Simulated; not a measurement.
# GdSb, a composed functional: a self-consistent calculation at fixed positions

Program: an electronic-structure code (development build), plane waves with its own PAW datasets. The cell is a known structure type with other elements put in, at an estimated volume. It was generated, and needn't be a real material.

## Input

Lengths are in Å, energies in eV and positions fractional. Keys for the starting density, mixing and convergence are left out.

```yaml
crystal:
  lattice:
    - [0.0, 3.163686, 3.163686]
    - [3.163686, 0.0, 3.163686]
    - [3.163686, 3.163686, 0.0]
  atoms:
    - { symbol: Gd, position: [0.0, 0.0, 0.0] }
    - { symbol: Sb, position: [0.5, 0.5, 0.5] }
kpoints:
  mp_grid: { grid: [5, 5, 5], shift: [0.0, 0.0, 0.0] }
magnetization:
  spin_polarized: false
scf:
  occupations: { method: gaussian, width: 0.0331 }
  lower_state_search: "off"
hamiltonian:
  pseudopotentials: { kind: paw }
  xc: { exchange: { slater: 0.11, rpw86: 0.89 }, correlation: pbe }
basis:
  ecutwfc: 420
```

## Result

- Free energy: -15859.1396 eV per cell, -7929.5698 eV per atom (its zero depends on the PAW datasets)
- Energy extrapolated to zero smearing: -15859.1074 eV per cell
- Valence electrons: 33
- k-points at the start of the run: 10
- Spin: not polarised

Electrons near each atom are the smooth valence density's integral over a sphere (radii in Å: Gd 1.40, Sb 1.40). The spheres may overlap, only waves up to 11 Å⁻¹ are summed, and the values aren't ionic charges.

| Atom | Electrons |
|---|---|
| Gd 1 | 15.80 |
| Sb 2 | 13.24 |

Long-wave Fourier components of the smooth valence density, as its integral over the cell times exp(-iG·r), in electrons:

| h k l | d, Å | Re | Im |
|---|---|---|---|
| 0 0 1 | 3.653 | 1.79 | 0.00 |
| 0 1 0 | 3.653 | 1.79 | 0.00 |
| 1 0 0 | 3.653 | 1.79 | 0.00 |
| 1 1 1 | 3.653 | 1.79 | 0.00 |
| 0 1 1 | 3.164 | 20.2 | 0.00 |
| 1 0 1 | 3.164 | 20.2 | 0.00 |
| 1 1 0 | 3.164 | 20.2 | 0.00 |
| 0 1 -1 | 2.237 | 14.4 | 0.00 |
| 1 0 -1 | 2.237 | 14.4 | 0.00 |
| 1 1 2 | 2.237 | 14.4 | 0.00 |
| 1 2 1 | 2.237 | 14.4 | 0.00 |
| 1 -1 0 | 2.237 | 14.4 | 0.00 |
| 2 1 1 | 2.237 | 14.4 | 0.00 |
| 0 1 2 | 1.908 | 0.71 | 0.00 |

A later search on this cell and these settings reached a state 236 meV per atom lower, so the state above isn't the ground state.
